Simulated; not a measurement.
# B12V8, a composed functional: a self-consistent calculation at fixed positions

Program: an electronic-structure code (development build), plane waves with its own PAW datasets. The cell is strained, with displaced atoms. It was generated, and needn't be a real material.

## Input

Lengths are in Å, energies in eV and positions fractional. Keys for the starting density, mixing and convergence are left out.

```yaml
crystal:
  lattice:
    - [3.114173, -0.028884, -0.070376]
    - [1.644067, -9.347478, 0.011504]
    - [0.137257, 0.030241, -6.138681]
  atoms:
    - { symbol: B, position: [0.046547, 0.982717, 0.3632] }
    - { symbol: B, position: [0.028686, 0.951735, 0.884553] }
    - { symbol: B, position: [0.970345, 0.050414, 0.124395] }
    - { symbol: B, position: [0.013466, 0.048901, 0.621261] }
    - { symbol: V, position: [0.431658, 0.14169, 0.387993] }
    - { symbol: V, position: [0.435251, 0.139685, 0.884103] }
    - { symbol: V, position: [0.55954, 0.867162, 0.131903] }
    - { symbol: V, position: [0.623783, 0.858841, 0.611207] }
    - { symbol: B, position: [0.147917, 0.7529, 0.361397] }
    - { symbol: B, position: [0.153847, 0.74327, 0.891265] }
    - { symbol: B, position: [0.880061, 0.228058, 0.112683] }
    - { symbol: B, position: [0.896752, 0.222572, 0.618027] }
    - { symbol: V, position: [0.6623, 0.59688, 0.385012] }
    - { symbol: V, position: [0.69653, 0.583303, 0.887828] }
    - { symbol: V, position: [0.267912, 0.425719, 0.1205] }
    - { symbol: V, position: [0.287672, 0.400445, 0.616169] }
    - { symbol: B, position: [0.873919, 0.328481, 0.368779] }
    - { symbol: B, position: [0.855465, 0.33029, 0.871375] }
    - { symbol: B, position: [0.131627, 0.666414, 0.131418] }
    - { symbol: B, position: [0.169365, 0.662354, 0.631171] }
kpoints:
  mp_grid: { grid: [6, 2, 3], shift: [0.5, 0.0, 0.0] }
magnetization:
  spin_polarized: false
scf:
  occupations: { method: fermi_dirac, width: 0.083 }
  lower_state_search: "off"
hamiltonian:
  pseudopotentials: { kind: paw }
  xc: { exchange: rpbe, correlation: lda }
basis:
  ecutwfc: 420
```

## Result

- Free energy: -25467.1485 eV per cell, -1273.3574 eV per atom (its zero depends on the PAW datasets)
- Energy extrapolated to zero smearing: -25467.0415 eV per cell
- Valence electrons: 140
- k-points at the start of the run: 18
- Spin: not polarised

Electrons near each atom are the smooth valence density's integral over a sphere (radii in Å: B 1.15, V 1.40). The spheres may overlap, only waves up to 11 Å⁻¹ are summed, and the values aren't ionic charges.

| Atom | Electrons |
|---|---|
| B 1 | 3.53 |
| B 2 | 3.24 |
| B 3 | 3.70 |
| B 4 | 3.55 |
| V 5 | 12.90 |
| V 6 | 12.68 |
| V 7 | 12.61 |
| V 8 | 12.43 |
| B 9 | 3.44 |
| B 10 | 3.41 |
| B 11 | 3.44 |
| B 12 | 3.54 |
| V 13 | 12.78 |
| V 14 | 12.72 |
| V 15 | 12.55 |
| V 16 | 12.58 |
| B 17 | 3.19 |
| B 18 | 3.22 |
| B 19 | 3.53 |
| B 20 | 3.22 |

Long-wave Fourier components of the smooth valence density, as the integral over the cell of the density times exp(-iG·r), in electrons:

| h k l | d, Å | Re | Im |
|---|---|---|---|
| 0 1 0 | 9.331 | -4.19 | -0.54 |
| 0 0 1 | 6.134 | -0.70 | -1.85 |
| 0 1 -1 | 5.151 | -3.59 | 1.04 |
| 0 1 1 | 5.101 | 0.81 | -0.11 |
| 0 2 0 | 4.666 | 5.85 | -2.94 |
| 0 2 -1 | 3.732 | 4.06 | 0.61 |
| 0 2 1 | 3.695 | 3.37 | -2.37 |
| 0 3 0 | 3.111 | -17.3 | 0.49 |
| 1 1 0 | 3.079 | -27.1 | 0.77 |
| 0 0 2 | 3.067 | 7.10 | -0.18 |
| 1 0 0 | 3.060 | -26.3 | -0.52 |
| 0 1 -2 | 2.923 | -6.64 | -0.62 |
| 0 1 2 | 2.905 | 4.60 | -1.46 |
| 1 2 0 | 2.804 | 9.27 | 2.86 |

This state isn't known to be the ground state.
